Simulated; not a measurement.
# FTiPt, PBE: a self-consistent calculation at fixed positions

Program: an electronic-structure code (development build), plane waves with its own PAW datasets. The cell is a known structure type with other elements put in, then strained and with its atoms displaced. It was generated, and needn't be a real material.

## Input

Lengths are in Å, energies in eV and positions fractional. Keys for the starting density, mixing and convergence are left out.

```yaml
crystal:
  lattice:
    - [-0.008114, 2.718572, 2.722113]
    - [2.719372, -0.006741, 2.720739]
    - [2.725203, 2.72303, -0.012572]
  atoms:
    - { symbol: F, position: [0.501266, 0.495667, 0.565534] }
    - { symbol: Ti, position: [0.954143, 0.03392, 0.990329] }
    - { symbol: Pt, position: [0.238022, 0.220647, 0.251307] }
kpoints:
  mp_grid: { grid: [6, 6, 6], shift: [0.0, 0.0, 0.5] }
magnetization:
  spin_polarized: false
scf:
  occupations: { method: gaussian, width: 0.0323 }
  lower_state_search: "off"
hamiltonian:
  pseudopotentials: { kind: paw }
  xc: pbe
basis:
  ecutwfc: 420
```

## Result

- Free energy: -15828.6460 eV per cell, -5276.2153 eV per atom (its zero depends on the PAW datasets)
- Energy extrapolated to zero smearing: -15828.6453 eV per cell
- Valence electrons: 37
- k-points at the start of the run: 108
- Spin: not polarised

Electrons near each atom are the smooth valence density's integral over a sphere (radii in Å: F 0.96, Ti 1.40, Pt 1.40). The spheres may overlap, only waves up to 11 Å⁻¹ are summed, and the values aren't ionic charges.

| Atom | Electrons |
|---|---|
| F 1 | 6.72 |
| Ti 2 | 11.63 |
| Pt 3 | 17.53 |

Long-wave Fourier components of the smooth valence density, as its integral over the cell times exp(-iG·r), in electrons:

| h k l | d, Å | Re | Im |
|---|---|---|---|
| 0 0 1 | 3.157 | 2.41 | -8.76 |
| 1 0 0 | 3.150 | 2.63 | -9.19 |
| 0 1 0 | 3.148 | 4.01 | -12.9 |
| 1 1 1 | 3.137 | -0.39 | 14.1 |
| 1 1 0 | 2.728 | 2.31 | -1.92 |
| 0 1 1 | 2.726 | 1.71 | -4.62 |
| 1 0 1 | 2.724 | 1.15 | -0.38 |
| 1 0 -1 | 1.933 | 14.0 | 3.05 |
| 0 1 -1 | 1.931 | 13.9 | 1.51 |
| 1 -1 0 | 1.928 | 13.9 | 1.45 |
| 1 1 2 | 1.926 | 13.0 | -0.39 |
| 2 1 1 | 1.924 | 13.3 | 2.33 |
| 1 2 1 | 1.923 | 13.6 | 0.81 |
| 1 1 -1 | 1.649 | 1.81 | -5.34 |

This state isn't known to be the ground state.
